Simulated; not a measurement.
# GdRh, PBE: a self-consistent calculation at fixed positions

Program: an electronic-structure code (development build), plane waves with its own PAW datasets. The system is an isolated atom, molecule or cluster in a periodic box.

## Input

Lengths are in Å, energies in eV and positions fractional. Keys for the starting density, mixing and convergence are left out.

```yaml
crystal:
  lattice:
    - [10.55408, 0.0, 0.0]
    - [0.0, 12.193733, 0.0]
    - [0.0, 0.0, 10.765836]
  atoms:
    - { symbol: Gd, position: [0.409820736, 0.35903671, 0.389542053], spin: 6.0 }
    - { symbol: Rh, position: [0.590179264, 0.64096329, 0.610457947], spin: 3.0 }
kpoints:
  mp_grid: { grid: [1, 1, 1], shift: [0.0, 0.0, 0.0] }
magnetization:
  spin_polarized: true
scf:
  occupations: { method: fermi_dirac }
hamiltonian:
  pseudopotentials: { kind: paw }
  xc: pbe
basis:
  ecutwfc: 420
```

## Result

- Free energy: -15726.6399 eV per cell, -7863.3200 eV per atom (its zero depends on the PAW datasets)
- Energy extrapolated to zero smearing: -15726.4758 eV per cell
- Valence electrons: 35
- k-points at the start of the run: 1
- Spin: collinear
- Total spin moment of the cell: about 9.1 μB

Electrons near each atom are the smooth valence density's integral over a sphere (radii in Å: Gd 1.40, Rh 1.40). The spheres may overlap, only waves up to 11 Å⁻¹ are summed, and the values aren't ionic charges. The spin moments are the program's own, from other spheres that don't overlap.

| Atom | Electrons | Spin moment, μB |
|---|---|---|
| Gd 1 | 15.55 | 6.57 |
| Rh 2 | 15.66 | 2.21 |

Long-wave Fourier components of the smooth valence density, as its integral over the cell times exp(-iG·r), in electrons:

| h k l | d, Å | Re | Im |
|---|---|---|---|
| 0 1 0 | 12.194 | -21.3 | -0.27 |
| 0 0 1 | 10.766 | -25.6 | -0.19 |
| 1 0 0 | 10.554 | -28.0 | -0.15 |
| 0 1 1 | 8.070 | -0.21 | 0.12 |
| 0 1 -1 | 8.070 | 31.4 | 0.03 |
| 1 1 0 | 7.980 | 3.84 | 0.12 |
| 1 -1 0 | 7.980 | 30.3 | -0.05 |
| 1 0 1 | 7.537 | 9.70 | 0.08 |
| 1 0 -1 | 7.537 | 31.3 | -0.01 |
| 1 1 1 | 6.411 | 16.5 | 0.07 |
| 1 1 -1 | 6.411 | -22.2 | 0.00 |
| 1 -1 1 | 6.411 | -28.4 | 0.00 |
| 1 -1 -1 | 6.411 | -16.2 | 0.00 |
| 0 2 0 | 6.097 | -5.93 | -0.05 |

This state isn't known to be the ground state.
